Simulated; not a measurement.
# V4O6, PBE: a self-consistent calculation at fixed positions

Program: an electronic-structure code (development build), plane waves with its own PAW datasets. The cell is strained, with displaced atoms. It was generated, and needn't be a real material.

## Input

Lengths are in Å, energies in eV and positions fractional. Keys for the starting density, mixing and convergence are left out.

```yaml
crystal:
  lattice:
    - [4.943288, -0.069459, -0.034635]
    - [-2.531797, 4.283464, -0.048463]
    - [-2.524339, 1.379384, 4.70172]
  atoms:
    - { symbol: V, position: [0.401979, 0.658622, 0.042239] }
    - { symbol: V, position: [0.142002, 0.783998, 0.466752] }
    - { symbol: V, position: [0.639355, 0.330542, 0.974434] }
    - { symbol: V, position: [0.857095, 0.164402, 0.529561] }
    - { symbol: O, position: [0.572724, 0.744906, 0.758658] }
    - { symbol: O, position: [0.24997, 0.102817, 0.755795] }
    - { symbol: O, position: [0.945359, 0.437185, 0.777673] }
    - { symbol: O, position: [0.449731, 0.261847, 0.25873] }
    - { symbol: O, position: [0.73781, 0.937531, 0.274839] }
    - { symbol: O, position: [0.052639, 0.561578, 0.263546] }
kpoints:
  mp_grid: { grid: [5, 5, 4], shift: [0.5, 0.5, 0.0] }
magnetization:
  spin_polarized: false
scf:
  occupations: { method: fermi_dirac }
  lower_state_search: "off"
hamiltonian:
  pseudopotentials: { kind: paw }
  xc: pbe
basis:
  ecutwfc: 420
```

## Result

- Free energy: -15060.2575 eV per cell, -1506.0258 eV per atom (its zero depends on the PAW datasets)
- Energy extrapolated to zero smearing: -15060.1095 eV per cell
- Valence electrons: 88
- k-points at the start of the run: 51
- Spin: not polarised

Electrons near each atom are the smooth valence density's integral over a sphere (radii in Å: V 1.40, O 0.95). The spheres may overlap, only waves up to 11 Å⁻¹ are summed, and the values aren't ionic charges.

| Atom | Electrons |
|---|---|
| V 1 | 13.14 |
| V 2 | 13.30 |
| V 3 | 13.37 |
| V 4 | 13.40 |
| O 5 | 5.78 |
| O 6 | 5.78 |
| O 7 | 5.74 |
| O 8 | 5.77 |
| O 9 | 5.81 |
| O 10 | 5.89 |

Long-wave Fourier components of the smooth valence density, as its integral over the cell times exp(-iG·r), in electrons:

| h k l | d, Å | Re | Im |
|---|---|---|---|
| 0 0 1 | 4.704 | -0.28 | -1.26 |
| 1 -1 -1 | 4.132 | 5.24 | -3.69 |
| 0 1 0 | 4.101 | -4.27 | -0.40 |
| 1 0 0 | 4.012 | -2.22 | 2.63 |
| 1 -1 0 | 3.692 | -14.1 | 2.64 |
| 1 0 -1 | 3.666 | -21.8 | -0.03 |
| 0 1 1 | 3.589 | -11.4 | -1.14 |
| 0 1 -1 | 2.756 | -18.5 | -2.22 |
| 1 -1 -2 | 2.730 | -19.3 | 3.72 |
| 1 0 1 | 2.670 | -21.7 | 2.42 |
| 1 -2 -1 | 2.487 | 15.9 | -8.75 |
| 2 -1 -1 | 2.471 | 16.3 | -6.43 |
| 1 1 0 | 2.426 | 14.4 | 1.45 |
| 1 0 -2 | 2.377 | -0.06 | -1.23 |

This state isn't known to be the ground state.
